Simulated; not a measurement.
# PtF, RPBE: a self-consistent calculation at fixed positions

Program: an electronic-structure code (development build), plane waves with its own PAW datasets. The cell is a known structure type with other elements put in, then strained and with its atoms displaced. It was generated, and needn't be a real material.

## Input

Lengths are in Å, energies in eV and positions fractional. Keys for the starting density, mixing and convergence are left out.

```yaml
crystal:
  lattice:
    - [1.375178, 2.541979, -0.000946]
    - [-1.520078, 2.625637, -0.017506]
    - [0.016217, -0.010432, 2.820752]
  atoms:
    - { symbol: Pt, position: [0.000867, 0.007826, 0.995614] }
    - { symbol: F, position: [0.333422, 0.320179, 0.479201] }
kpoints:
  mp_grid: { grid: [7, 7, 6], shift: [0.5, 0.0, 0.0] }
magnetization:
  spin_polarized: false
scf:
  occupations: { method: fermi_dirac }
  lower_state_search: "off"
hamiltonian:
  pseudopotentials: { kind: paw }
  xc: rpbe
basis:
  ecutwfc: 420
```

## Result

- Free energy: -13341.7522 eV per cell, -6670.8761 eV per atom (its zero depends on the PAW datasets)
- Energy extrapolated to zero smearing: -13341.7035 eV per cell
- Valence electrons: 25
- k-points at the start of the run: 148
- Spin: not polarised

Electrons near each atom are the smooth valence density's integral over a sphere (radii in Å: Pt 1.40, F 0.96). The spheres may overlap, only waves up to 11 Å⁻¹ are summed, and the values aren't ionic charges.

| Atom | Electrons |
|---|---|
| Pt 1 | 17.12 |
| F 2 | 6.80 |

Long-wave Fourier components of the smooth valence density, as its integral over the cell times exp(-iG·r), in electrons:

| h k l | d, Å | Re | Im |
|---|---|---|---|
| 0 0 1 | 2.821 | 5.16 | -0.38 |
| 0 1 0 | 2.586 | 7.20 | -4.84 |
| 1 1 0 | 2.581 | 6.52 | 3.47 |
| 1 0 0 | 2.464 | 6.44 | -4.11 |
| 0 1 -1 | 1.919 | 8.01 | 2.74 |
| 1 1 -1 | 1.910 | 7.66 | -3.85 |
| 1 1 1 | 1.898 | 8.39 | -2.96 |
| 0 1 1 | 1.894 | 7.00 | 3.43 |
| 1 0 1 | 1.861 | 7.06 | 3.52 |
| 1 0 -1 | 1.850 | 7.81 | 2.73 |
| 1 2 0 | 1.517 | 6.14 | 0.08 |
| 1 -1 0 | 1.446 | 5.48 | -0.07 |
| 2 1 0 | 1.443 | 5.52 | 0.03 |
| 0 0 2 | 1.410 | 5.14 | 0.77 |

This state isn't known to be the ground state.
